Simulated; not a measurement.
# S4Al2Cd, a composed functional: a self-consistent calculation at fixed positions

Program: an electronic-structure code (development build), plane waves with its own PAW datasets. The cell is a known structure type with other elements put in, then strained and with its atoms displaced. It was generated, and needn't be a real material.

## Input

Lengths are in Å, energies in eV and positions fractional. Keys for the starting density, mixing and convergence are left out.

```yaml
crystal:
  lattice:
    - [-0.038232, 5.46289, 0.029913]
    - [5.374814, -0.038232, 0.026024]
    - [2.64411, 2.684534, -5.151778]
  atoms:
    - { symbol: S, position: [0.398334, 0.412228, 0.724665] }
    - { symbol: S, position: [0.59519, 0.159881, 0.272988] }
    - { symbol: S, position: [0.808973, 0.831534, 0.753159] }
    - { symbol: S, position: [0.133014, 0.6134, 0.325027] }
    - { symbol: Al, position: [0.789322, 0.303938, 0.469296] }
    - { symbol: Al, position: [0.507396, 0.499048, 0.990538] }
    - { symbol: Cd, position: [0.044978, 0.022646, 0.957732] }
kpoints:
  mp_grid: { grid: [4, 4, 4], shift: [0.5, 0.5, 0.5] }
magnetization:
  spin_polarized: false
scf:
  occupations: { method: cold, width: 0.075 }
  lower_state_search: "off"
hamiltonian:
  pseudopotentials: { kind: paw }
  xc:
    exchange: { pbe: { weight: 1.0, kappa: 0.857, mu: 0.1942 } }
    correlation: lyp
basis:
  ecutwfc: 420
```

## Result

- Free energy: -12900.6183 eV per cell, -1842.9455 eV per atom (its zero depends on the PAW datasets)
- Energy extrapolated to zero smearing: -12900.6183 eV per cell
- Valence electrons: 50
- k-points at the start of the run: 32
- Spin: not polarised

Electrons near each atom are the smooth valence density's integral over a sphere (radii in Å: S 1.32, Al 1.40, Cd 1.40). The spheres may overlap, only waves up to 11 Å⁻¹ are summed, and the values aren't ionic charges.

| Atom | Electrons |
|---|---|
| S 1 | 5.55 |
| S 2 | 5.46 |
| S 3 | 5.56 |
| S 4 | 5.42 |
| Al 5 | 2.47 |
| Al 6 | 2.84 |
| Cd 7 | 18.76 |

Long-wave Fourier components of the smooth valence density, as its integral over the cell times exp(-iG·r), in electrons:

| h k l | d, Å | Re | Im |
|---|---|---|---|
| 0 0 1 | 5.179 | 13.2 | 4.77 |
| 1 0 0 | 4.854 | 12.3 | -2.44 |
| 1 0 1 | 4.810 | 13.0 | -1.00 |
| 0 1 0 | 4.789 | 12.0 | -2.97 |
| 0 1 1 | 4.752 | 14.4 | 2.13 |
| 1 -1 0 | 3.858 | 15.5 | -2.53 |
| 1 1 1 | 3.804 | 15.7 | -5.79 |
| 1 -1 -1 | 3.095 | 16.4 | -16.3 |
| 1 -1 1 | 3.093 | 14.5 | 12.6 |
| 1 1 0 | 3.087 | 12.6 | 4.47 |
| 1 1 2 | 3.045 | 12.9 | -8.10 |
| 1 0 -1 | 2.933 | 11.7 | -5.53 |
| 0 1 -1 | 2.918 | 14.6 | -4.61 |
| 1 0 2 | 2.904 | 14.8 | 3.78 |

This state isn't known to be the ground state.
